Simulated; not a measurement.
# Pd6Fe2, PBE: a self-consistent calculation at fixed positions

Program: an electronic-structure code (development build), plane waves with its own PAW datasets. The cell is a known structure type with other elements put in, at an estimated volume. It was generated, and needn't be a real material.

## Input

Lengths are in Å, energies in eV and positions fractional. Keys for the starting density, mixing and convergence are left out.

```yaml
crystal:
  lattice:
    - [0.0, 3.861954, 0.0]
    - [3.861954, 0.0, 0.0]
    - [1.930977, 1.930977, -7.646925]
  atoms:
    - { symbol: Pd, position: [0.75, 0.25, 0.5] }
    - { symbol: Pd, position: [0.25, 0.75, 0.5] }
    - { symbol: Pd, position: [0.5, 0.0, 0.0] }
    - { symbol: Pd, position: [0.0, 0.5, 0.0] }
    - { symbol: Pd, position: [0.3745, 0.3745, 0.251] }
    - { symbol: Pd, position: [0.6255, 0.6255, 0.749] }
    - { symbol: Fe, position: [0.12465, 0.12465, 0.7507] }
    - { symbol: Fe, position: [0.87535, 0.87535, 0.2493] }
kpoints:
  mp_grid: { grid: [5, 5, 3], shift: [0.0, 0.0, 0.0] }
magnetization:
  spin_polarized: false
scf:
  occupations: { method: fermi_dirac }
  lower_state_search: "off"
hamiltonian:
  pseudopotentials: { kind: paw }
  xc: pbe
basis:
  ecutwfc: 420
```

## Result

- Free energy: -50796.4641 eV per cell, -6349.5580 eV per atom (its zero depends on the PAW datasets)
- Energy extrapolated to zero smearing: -50796.1529 eV per cell
- Valence electrons: 140
- k-points at the start of the run: 24
- Spin: not polarised

Electrons near each atom are the smooth valence density's integral over a sphere (radii in Å: Pd 1.40, Fe 1.40). The spheres may overlap, only waves up to 11 Å⁻¹ are summed, and the values aren't ionic charges.

| Atom | Electrons |
|---|---|
| Pd 1 | 17.40 |
| Pd 2 | 17.40 |
| Pd 3 | 17.40 |
| Pd 4 | 17.40 |
| Pd 5 | 17.41 |
| Pd 6 | 17.41 |
| Fe 7 | 15.53 |
| Fe 8 | 15.53 |

Long-wave Fourier components of the smooth valence density, as the integral over the cell of the density times exp(-iG·r), in electrons:

| h k l | d, Å | Re | Im |
|---|---|---|---|
| 0 0 1 | 7.647 | -0.08 | 0.00 |
| 0 0 2 | 3.824 | 1.58 | 0.00 |
| 0 1 0 | 3.744 | -0.96 | 0.00 |
| 0 1 1 | 3.744 | -0.96 | 0.00 |
| 1 0 0 | 3.744 | -0.96 | 0.00 |
| 1 0 1 | 3.744 | -0.96 | 0.00 |
| 0 1 2 | 3.078 | 0.67 | 0.00 |
| 0 1 -1 | 3.078 | 0.67 | 0.00 |
| 1 0 2 | 3.078 | 0.67 | 0.00 |
| 1 0 -1 | 3.078 | 0.67 | 0.00 |
| 1 1 1 | 2.731 | 0.08 | 0.00 |
| 1 -1 0 | 2.731 | 0.08 | 0.00 |
| 1 1 0 | 2.572 | -0.04 | 0.00 |
| 1 1 2 | 2.572 | -0.04 | 0.00 |

This state isn't known to be the ground state. Spin polarisation was switched off, and a magnetic state may lie much lower.
